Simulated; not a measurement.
# Tl2C2, PBE: a self-consistent calculation at fixed positions

Program: an electronic-structure code (development build), plane waves with its own PAW datasets. The cell is disordered. It was generated, and needn't be a real material.

## Input

Lengths are in Å, energies in eV and positions fractional. Keys for the starting density, mixing and convergence are left out.

```yaml
crystal:
  lattice:
    - [5.410174, -0.387007, -1.212958]
    - [0.351956, 5.792119, -0.001667]
    - [0.612793, 0.502656, 4.351089]
  atoms:
    - { symbol: Tl, position: [0.182342, 0.266971, 0.821224] }
    - { symbol: Tl, position: [0.872988, 0.822455, 0.341189] }
    - { symbol: C, position: [0.401772, 0.777774, 0.713336] }
    - { symbol: C, position: [0.611883, 0.320617, 0.365852] }
kpoints:
  mp_grid: { grid: [3, 3, 4], shift: [0.5, 0.5, 0.0] }
magnetization:
  spin_polarized: false
scf:
  occupations: { method: fermi_dirac }
  lower_state_search: "off"
hamiltonian:
  pseudopotentials: { kind: paw }
  xc: pbe
basis:
  ecutwfc: 420
```

## Result

- Free energy: -23377.0053 eV per cell, -5844.2513 eV per atom (its zero depends on the PAW datasets)
- Energy extrapolated to zero smearing: -23376.9113 eV per cell
- Valence electrons: 34
- k-points at the start of the run: 19
- Spin: not polarised

Electrons near each atom are the smooth valence density's integral over a sphere (radii in Å: Tl 1.40, C 1.06). The spheres may overlap, only waves up to 11 Å⁻¹ are summed, and the values aren't ionic charges.

| Atom | Electrons |
|---|---|
| Tl 1 | 11.08 |
| Tl 2 | 11.08 |
| C 3 | 2.94 |
| C 4 | 2.93 |

Long-wave Fourier components of the smooth valence density, as its integral over the cell times exp(-iG·r), in electrons:

| h k l | d, Å | Re | Im |
|---|---|---|---|
| 0 1 0 | 5.760 | 2.64 | -0.74 |
| 1 0 0 | 5.537 | 6.18 | -1.81 |
| 0 0 1 | 4.373 | -3.76 | 1.26 |
| 1 1 0 | 3.992 | -7.42 | 4.08 |
| 1 -1 0 | 3.991 | 13.1 | 0.96 |
| 0 1 1 | 3.706 | 7.66 | -9.21 |
| 1 0 -1 | 3.587 | -14.1 | -4.79 |
| 0 1 -1 | 3.296 | -10.1 | -3.70 |
| 1 0 1 | 3.295 | 13.4 | -8.77 |
| 1 -1 -1 | 3.190 | 8.27 | 5.31 |
| 1 1 1 | 2.980 | 6.85 | -9.07 |
| 1 1 -1 | 2.918 | -12.7 | -0.10 |
| 0 2 0 | 2.880 | -13.7 | 8.86 |
| 2 0 0 | 2.768 | -3.38 | 1.45 |

This state isn't known to be the ground state.
